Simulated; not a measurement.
# GaTiCo2, PBE0: a self-consistent calculation at fixed positions

Program: an electronic-structure code (development build), plane waves with its own PAW datasets. The cell is strained, with displaced atoms. It was generated, and needn't be a real material.

## Input

Lengths are in Å, energies in eV and positions fractional. Keys for the starting density, mixing and convergence are left out.

```yaml
crystal:
  lattice:
    - [0.034783, 2.807369, 2.832112]
    - [2.859385, -0.012948, 2.879844]
    - [2.815701, 2.811416, 0.030737]
  atoms:
    - { symbol: Ga, position: [0.981394, 0.021357, 0.005946] }
    - { symbol: Ti, position: [0.496434, 0.504662, 0.500184] }
    - { symbol: Co, position: [0.251845, 0.25091, 0.237879] }
    - { symbol: Co, position: [0.729802, 0.748754, 0.771805] }
kpoints:
  mp_grid: { grid: [3, 3, 3], shift: [0, 0, 0] }
magnetization:
  spin_polarized: false
scf:
  occupations: { method: fermi_dirac }
hamiltonian:
  pseudopotentials: { kind: paw }
  xc: pbe0
basis:
  ecutwfc: 420
```

## Result

The hybrid ran on the mesh above. Its free energy and density were then corrected to a 6×5×6 mesh, by adding the change that a PBE run showed between the two meshes.

- Free energy: -16532.1405 eV per cell, -4133.0351 eV per atom (its zero depends on the PAW datasets)
- Valence electrons: 59
- k-points at the start of the run: 14
- Spin: not polarised

Electrons near each atom are the smooth valence density's integral over a sphere (radii in Å: Ga 1.40, Ti 1.40, Co 1.39). The spheres may overlap, only waves up to 11 Å⁻¹ are summed, and the values aren't ionic charges.

| Atom | Electrons |
|---|---|
| Ga 1 | 12.72 |
| Ti 2 | 11.40 |
| Co 3 | 17.27 |
| Co 4 | 17.26 |

Long-wave Fourier components of the smooth valence density, as the integral over the cell of the density times exp(-iG·r), in electrons:

| h k l | d, Å | Re | Im |
|---|---|---|---|
| 0 1 0 | 3.303 | 1.50 | -1.06 |
| 1 1 1 | 3.282 | 0.94 | -0.48 |
| 0 0 1 | 3.235 | 4.61 | -0.43 |
| 1 0 0 | 3.229 | -0.10 | 0.83 |
| 1 1 0 | 2.840 | -8.75 | -1.65 |
| 0 1 1 | 2.819 | -8.87 | -1.01 |
| 1 0 1 | 2.816 | -8.89 | 0.18 |
| 1 2 1 | 2.029 | 31.1 | -0.93 |
| 0 1 -1 | 2.006 | 30.7 | -0.20 |
| 1 -1 0 | 1.995 | 30.5 | 3.04 |
| 2 1 1 | 1.994 | 30.6 | 2.14 |
| 1 1 2 | 1.989 | 30.4 | -0.72 |
| 1 0 -1 | 1.974 | 29.9 | 2.80 |
| 1 2 0 | 1.726 | 3.62 | -0.71 |

This state isn't known to be the ground state. Spin polarisation was switched off, and a magnetic state may lie much lower.
